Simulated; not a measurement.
# YV2O8K3, PBE: a self-consistent calculation at fixed positions

Program: an electronic-structure code (development build), plane waves with its own PAW datasets. The cell is strained, with displaced atoms. It was generated, and needn't be a real material.

## Input

Lengths are in Å, energies in eV and positions fractional. Keys for the starting density, mixing and convergence are left out.

```yaml
crystal:
  lattice:
    - [5.88857704, -0.06881057, -0.01228275]
    - [-3.00388026, 5.22369186, -0.01253081]
    - [-0.0159132, -0.02793355, 7.72727246]
  atoms:
    - { symbol: "Y", position: [0.98492443, 0.99425915, 0.51010876] }
    - { symbol: V, position: [0.69405179, 0.34436869, 0.74976941] }
    - { symbol: V, position: [0.340701, 0.66173808, 0.25338189] }
    - { symbol: O, position: [0.65916114, 0.3278573, 0.95765819] }
    - { symbol: O, position: [0.32233617, 0.65396262, 0.03727602] }
    - { symbol: O, position: [0.3492403, 0.18680977, 0.68491507] }
    - { symbol: O, position: [0.84006282, 0.19072404, 0.67978635] }
    - { symbol: O, position: [0.80287037, 0.6477324, 0.67559534] }
    - { symbol: O, position: [0.17690074, 0.34264708, 0.32577348] }
    - { symbol: O, position: [0.18245803, 0.81596401, 0.32793214] }
    - { symbol: O, position: [0.64247946, 0.79948968, 0.33076779] }
    - { symbol: K, position: [0.65130545, 0.3321478, 0.28691764] }
    - { symbol: K, position: [0.32371628, 0.64935455, 0.70345507] }
    - { symbol: K, position: [0.00598737, 0.0108239, 0.00901832] }
kpoints:
  mp_grid: { grid: [4, 4, 3], shift: [0.5, 0.5, 0.0] }
magnetization:
  spin_polarized: false
scf:
  occupations: { method: gaussian, width: 0.2647 }
  lower_state_search: "off"
hamiltonian:
  pseudopotentials: { kind: paw }
  xc: pbe
basis:
  ecutwfc: 420
```

## Result

- Free energy: -18841.9421 eV per cell, -1345.8530 eV per atom (its zero depends on the PAW datasets)
- Energy extrapolated to zero smearing: -18841.9421 eV per cell
- Valence electrons: 112
- k-points at the start of the run: 24
- Spin: not polarised

Electrons near each atom are the smooth valence density's integral over a sphere (radii in Å: Y 1.40, V 1.40, O 0.95, K 1.40). The spheres may overlap, only waves up to 11 Å⁻¹ are summed, and the values aren't ionic charges.

| Atom | Electrons |
|---|---|
| Y 1 | 9.00 |
| V 2 | 15.22 |
| V 3 | 15.15 |
| O 4 | 5.74 |
| O 5 | 5.68 |
| O 6 | 5.67 |
| O 7 | 5.83 |
| O 8 | 5.76 |
| O 9 | 5.71 |
| O 10 | 5.71 |
| O 11 | 5.82 |
| K 12 | 7.86 |
| K 13 | 7.86 |
| K 14 | 7.79 |

Long-wave Fourier components of the smooth valence density, as its integral over the cell times exp(-iG·r), in electrons:

| h k l | d, Å | Re | Im |
|---|---|---|---|
| 0 0 1 | 7.727 | -10.2 | 0.61 |
| 0 1 0 | 5.188 | -8.30 | -0.88 |
| 1 -1 0 | 5.172 | -2.52 | 1.94 |
| 1 0 0 | 5.070 | -4.33 | 0.20 |
| 0 1 -1 | 4.322 | -23.3 | -1.25 |
| 1 -1 -1 | 4.298 | -23.2 | 0.02 |
| 1 -1 1 | 4.298 | 10.5 | -2.18 |
| 0 1 1 | 4.293 | 13.6 | -2.52 |
| 1 0 -1 | 4.253 | 13.7 | -3.40 |
| 1 0 1 | 4.225 | -24.0 | 2.18 |
| 0 0 2 | 3.864 | -26.2 | -0.54 |
| 0 1 -2 | 3.110 | 19.1 | 1.65 |
| 1 -1 -2 | 3.095 | 15.0 | 1.81 |
| 1 -1 2 | 3.095 | 18.0 | -1.04 |

This state isn't known to be the ground state.
